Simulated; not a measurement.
# SmIn3, HSE06: a self-consistent calculation at fixed positions

Program: an electronic-structure code (development build), plane waves with its own PAW datasets. The cell is a known structure type with other elements put in, at an estimated volume. It was generated, and needn't be a real material.

## Input

Lengths are in Å, energies in eV and positions fractional. Keys for the starting density, mixing and convergence are left out.

```yaml
crystal:
  lattice:
    - [4.637443, 0.0, 0.0]
    - [0.0, 4.637443, 0.0]
    - [0.0, 0.0, 4.637443]
  atoms:
    - { symbol: Sm, position: [0.0, 0.0, 0.0] }
    - { symbol: In, position: [0.0, 0.5, 0.5] }
    - { symbol: In, position: [0.5, 0.0, 0.5] }
    - { symbol: In, position: [0.5, 0.5, 0.0] }
kpoints:
  mp_grid: { grid: [2, 2, 2], shift: [0, 0, 0] }
magnetization:
  spin_polarized: false
scf:
  occupations: { method: gaussian, width: 0.0299 }
hamiltonian:
  pseudopotentials: { kind: paw }
  xc: hse06
basis:
  ecutwfc: 420
```

## Result

The hybrid ran on the mesh above. Its free energy and density were then corrected to a 4×4×4 mesh, by adding the change that a PBE run showed between the two meshes.

- Free energy: -25047.9879 eV per cell, -6261.9970 eV per atom (its zero depends on the PAW datasets)
- Valence electrons: 55
- Spin: not polarised

Electrons near each atom are the smooth valence density's integral over a sphere (radii in Å: Sm 1.40, In 1.40). The spheres may overlap, only waves up to 11 Å⁻¹ are summed, and the values aren't ionic charges.

| Atom | Electrons |
|---|---|
| Sm 1 | 13.82 |
| In 2 | 11.48 |
| In 3 | 11.47 |
| In 4 | 11.48 |

Long-wave Fourier components of the smooth valence density, as its integral over the cell times exp(-iG·r), in electrons:

| h k l | d, Å | Re | Im |
|---|---|---|---|
| 0 0 1 | 4.637 | 1.97 | 0.00 |
| 0 1 0 | 4.637 | 1.87 | 0.00 |
| 1 0 0 | 4.637 | 1.93 | 0.00 |
| 0 1 1 | 3.279 | 1.27 | 0.00 |
| 0 1 -1 | 3.279 | 1.27 | 0.00 |
| 1 0 1 | 3.279 | 1.25 | 0.00 |
| 1 0 -1 | 3.279 | 1.25 | 0.00 |
| 1 1 0 | 3.279 | 1.24 | 0.00 |
| 1 -1 0 | 3.279 | 1.24 | 0.00 |
| 1 1 1 | 2.677 | 28.0 | 0.00 |
| 1 1 -1 | 2.677 | 28.0 | 0.00 |
| 1 -1 1 | 2.677 | 28.0 | 0.00 |
| 1 -1 -1 | 2.677 | 28.0 | 0.00 |
| 0 0 2 | 2.319 | 23.8 | 0.00 |

A later search on this cell and these settings reached a lower state, so the state above isn't the ground state.
